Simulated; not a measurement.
# Bi4Ce2Au2, PBE: a self-consistent calculation at fixed positions

Program: an electronic-structure code (development build), plane waves with its own PAW datasets. The cell is strained, with displaced atoms. It was generated, and needn't be a real material.

## Input

Lengths are in Å, energies in eV and positions fractional. Keys for the starting density, mixing and convergence are left out.

```yaml
crystal:
  lattice:
    - [4.44286, 0.126807, -0.043058]
    - [0.126807, 4.607742, -0.118811]
    - [-0.092456, -0.255113, 9.65035]
  atoms:
    - { symbol: Bi, position: [0.334125, 0.234272, 0.826991] }
    - { symbol: Bi, position: [0.721769, 0.809562, 0.174189] }
    - { symbol: Ce, position: [0.703393, 0.719349, 0.758557] }
    - { symbol: Ce, position: [0.228903, 0.305512, 0.254942] }
    - { symbol: Bi, position: [0.760489, 0.287292, 0.490907] }
    - { symbol: Bi, position: [0.250344, 0.750647, 0.494371] }
    - { symbol: Au, position: [0.836974, 0.239197, 0.0069] }
    - { symbol: Au, position: [0.320601, 0.835043, 0.009502] }
kpoints:
  mp_grid: { grid: [4, 4, 2], shift: [0.5, 0.5, 0.0] }
magnetization:
  spin_polarized: false
scf:
  occupations: { method: fermi_dirac }
  lower_state_search: "off"
hamiltonian:
  pseudopotentials: { kind: paw }
  xc: pbe
basis:
  ecutwfc: 420
```

## Result

- Free energy: -89036.9427 eV per cell, -11129.6178 eV per atom (its zero depends on the PAW datasets)
- Energy extrapolated to zero smearing: -89036.7514 eV per cell
- Valence electrons: 122
- k-points at the start of the run: 16
- Spin: not polarised

Electrons near each atom are the smooth valence density's integral over a sphere (radii in Å: Bi 1.40, Ce 1.40, Au 1.40). The spheres may overlap, only waves up to 11 Å⁻¹ are summed, and the values aren't ionic charges.

| Atom | Electrons |
|---|---|
| Bi 1 | 13.13 |
| Bi 2 | 13.21 |
| Ce 3 | 9.46 |
| Ce 4 | 9.46 |
| Bi 5 | 12.99 |
| Bi 6 | 12.99 |
| Au 7 | 18.04 |
| Au 8 | 18.23 |

Long-wave Fourier components of the smooth valence density, as its integral over the cell times exp(-iG·r), in electrons:

| h k l | d, Å | Re | Im |
|---|---|---|---|
| 0 0 1 | 9.639 | 21.3 | -3.21 |
| 0 0 2 | 4.820 | 24.7 | 0.37 |
| 0 1 0 | 4.598 | 7.28 | -2.22 |
| 1 0 0 | 4.437 | -6.56 | 0.28 |
| 0 1 -1 | 4.235 | 8.88 | -0.32 |
| 0 1 1 | 4.069 | 17.2 | -3.84 |
| 1 0 -1 | 4.057 | -6.27 | 6.40 |
| 1 0 1 | 4.005 | 0.88 | -5.46 |
| 0 1 -2 | 3.416 | -8.52 | 1.79 |
| 1 0 -2 | 3.293 | -6.18 | 1.28 |
| 1 1 0 | 3.285 | 9.04 | -15.0 |
| 0 1 2 | 3.244 | 19.5 | -4.63 |
| 1 0 2 | 3.237 | 17.8 | -3.46 |
| 0 0 3 | 3.213 | -9.40 | -5.95 |

This state isn't known to be the ground state.
